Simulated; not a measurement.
# Te4Se2Pr2, PBE: a self-consistent calculation at fixed positions

Program: an electronic-structure code (development build), plane waves with its own PAW datasets. The cell is a known structure type with other elements put in, then strained and with its atoms displaced. It was generated, and needn't be a real material.

## Input

Lengths are in Å, energies in eV and positions fractional. Keys for the starting density, mixing and convergence are left out.

```yaml
crystal:
  lattice:
    - [4.216503, 0.043192, -0.012549]
    - [1.980546, -12.388106, -0.095172]
    - [0.012584, -0.03015, -4.287495]
  atoms:
    - { symbol: Te, position: [0.920544, 0.126562, 0.785876] }
    - { symbol: Te, position: [0.055781, 0.872935, 0.23449] }
    - { symbol: Te, position: [0.581476, 0.878285, 0.837166] }
    - { symbol: Te, position: [0.438276, 0.14886, 0.251056] }
    - { symbol: Se, position: [0.277636, 0.428515, 0.676637] }
    - { symbol: Se, position: [0.734103, 0.566198, 0.193734] }
    - { symbol: Pr, position: [0.170859, 0.641919, 0.74097] }
    - { symbol: Pr, position: [0.863604, 0.35407, 0.311912] }
kpoints:
  mp_grid: { grid: [4, 2, 4], shift: [0.5, 0.0, 0.0] }
magnetization:
  spin_polarized: false
scf:
  occupations: { method: fermi_dirac }
  lower_state_search: "off"
hamiltonian:
  pseudopotentials: { kind: paw }
  xc: pbe
basis:
  ecutwfc: 420
```

## Result

- Free energy: -52732.6936 eV per cell, -6591.5867 eV per atom (its zero depends on the PAW datasets)
- Energy extrapolated to zero smearing: -52732.2004 eV per cell
- Valence electrons: 122
- k-points at the start of the run: 16
- Spin: not polarised

Electrons near each atom are the smooth valence density's integral over a sphere (radii in Å: Te 1.40, Se 1.40, Pr 1.40). The spheres may overlap, only waves up to 11 Å⁻¹ are summed, and the values aren't ionic charges.

| Atom | Electrons |
|---|---|
| Te 1 | 14.08 |
| Te 2 | 14.15 |
| Te 3 | 14.15 |
| Te 4 | 14.11 |
| Se 5 | 15.23 |
| Se 6 | 15.14 |
| Pr 7 | 10.41 |
| Pr 8 | 10.51 |

Long-wave Fourier components of the smooth valence density, as its integral over the cell times exp(-iG·r), in electrons:

| h k l | d, Å | Re | Im |
|---|---|---|---|
| 0 1 0 | 12.407 | -1.64 | -2.37 |
| 0 2 0 | 6.203 | 9.80 | 1.09 |
| 0 0 1 | 4.287 | 5.06 | -1.99 |
| 1 0 0 | 4.170 | 5.81 | 2.04 |
| 1 1 0 | 4.142 | -2.52 | 4.52 |
| 0 3 0 | 4.136 | -28.4 | 5.04 |
| 0 1 1 | 4.070 | 8.25 | 9.87 |
| 0 1 -1 | 4.034 | 11.9 | 9.24 |
| 1 -1 0 | 3.788 | 0.46 | 1.48 |
| 1 2 0 | 3.725 | 4.85 | 3.32 |
| 0 2 1 | 3.551 | -1.85 | -2.30 |
| 0 2 -1 | 3.503 | 2.71 | -8.09 |
| 1 -2 0 | 3.246 | -8.88 | 0.80 |
| 1 3 0 | 3.181 | -8.54 | -4.69 |

This state isn't known to be the ground state.
